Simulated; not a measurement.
# Pb2Sb2O4Br2, PBE: a self-consistent calculation at fixed positions

Program: an electronic-structure code (development build), plane waves with its own PAW datasets. The cell is a known structure type with other elements put in, at an estimated volume. It was generated, and needn't be a real material.

## Input

Lengths are in Å, energies in eV and positions fractional. Keys for the starting density, mixing and convergence are left out.

```yaml
crystal:
  lattice:
    - [5.67298, 0.0, 0.0]
    - [2.83649, -6.198969, 0.0]
    - [0.0, 0.0, -5.516044]
  atoms:
    - { symbol: Pb, position: [0.3812, 0.2376, 0.75] }
    - { symbol: Pb, position: [0.6188, 0.7624, 0.25] }
    - { symbol: Sb, position: [0.0795, 0.841, 0.75] }
    - { symbol: Sb, position: [0.9205, 0.159, 0.25] }
    - { symbol: O, position: [0.2183, 0.0, 0.0] }
    - { symbol: O, position: [0.7817, 0.0, 0.5] }
    - { symbol: O, position: [0.7817, 0.0, 0.0] }
    - { symbol: O, position: [0.2183, 0.0, 0.5] }
    - { symbol: Br, position: [0.7458, 0.5084, 0.75] }
    - { symbol: Br, position: [0.2542, 0.4916, 0.25] }
kpoints:
  mp_grid: { grid: [4, 3, 3], shift: [0.5, 0.0, 0.0] }
magnetization:
  spin_polarized: false
scf:
  occupations: { method: cold, width: 0.0939 }
  lower_state_search: "off"
hamiltonian:
  pseudopotentials: { kind: paw }
  xc: pbe
basis:
  ecutwfc: 420
```

## Result

- Free energy: -44619.8952 eV per cell, -4461.9895 eV per atom (its zero depends on the PAW datasets)
- Energy extrapolated to zero smearing: -44619.8952 eV per cell
- Valence electrons: 96
- k-points at the start of the run: 12
- Spin: not polarised

Electrons near each atom are the smooth valence density's integral over a sphere (radii in Å: Pb 1.40, Sb 1.40, O 0.95, Br 1.40). The spheres may overlap, only waves up to 11 Å⁻¹ are summed, and the values aren't ionic charges.

| Atom | Electrons |
|---|---|
| Pb 1 | 11.79 |
| Pb 2 | 11.79 |
| Sb 3 | 13.22 |
| Sb 4 | 13.22 |
| O 5 | 5.69 |
| O 6 | 5.69 |
| O 7 | 5.69 |
| O 8 | 5.69 |
| Br 9 | 6.09 |
| Br 10 | 6.09 |

Long-wave Fourier components of the smooth valence density, as its integral over the cell times exp(-iG·r), in electrons:

| h k l | d, Å | Re | Im |
|---|---|---|---|
| 0 1 0 | 6.199 | 26.7 | 0.00 |
| 1 0 0 | 5.159 | 9.20 | 0.00 |
| 1 1 0 | 5.159 | 9.20 | 0.00 |
| 0 1 1 | 4.121 | 0.45 | 0.00 |
| 0 1 -1 | 4.121 | -0.45 | 0.00 |
| 1 0 1 | 3.768 | 14.2 | 0.00 |
| 1 0 -1 | 3.768 | -14.2 | 0.00 |
| 1 1 1 | 3.768 | -14.2 | 0.00 |
| 1 1 -1 | 3.768 | 14.2 | 0.00 |
| 1 2 0 | 3.340 | 15.7 | 0.00 |
| 1 -1 0 | 3.340 | 15.7 | 0.00 |
| 0 2 0 | 3.099 | 1.59 | 0.00 |
| 1 2 1 | 2.857 | -33.1 | 0.00 |
| 1 2 -1 | 2.857 | 33.1 | 0.00 |

This state isn't known to be the ground state.
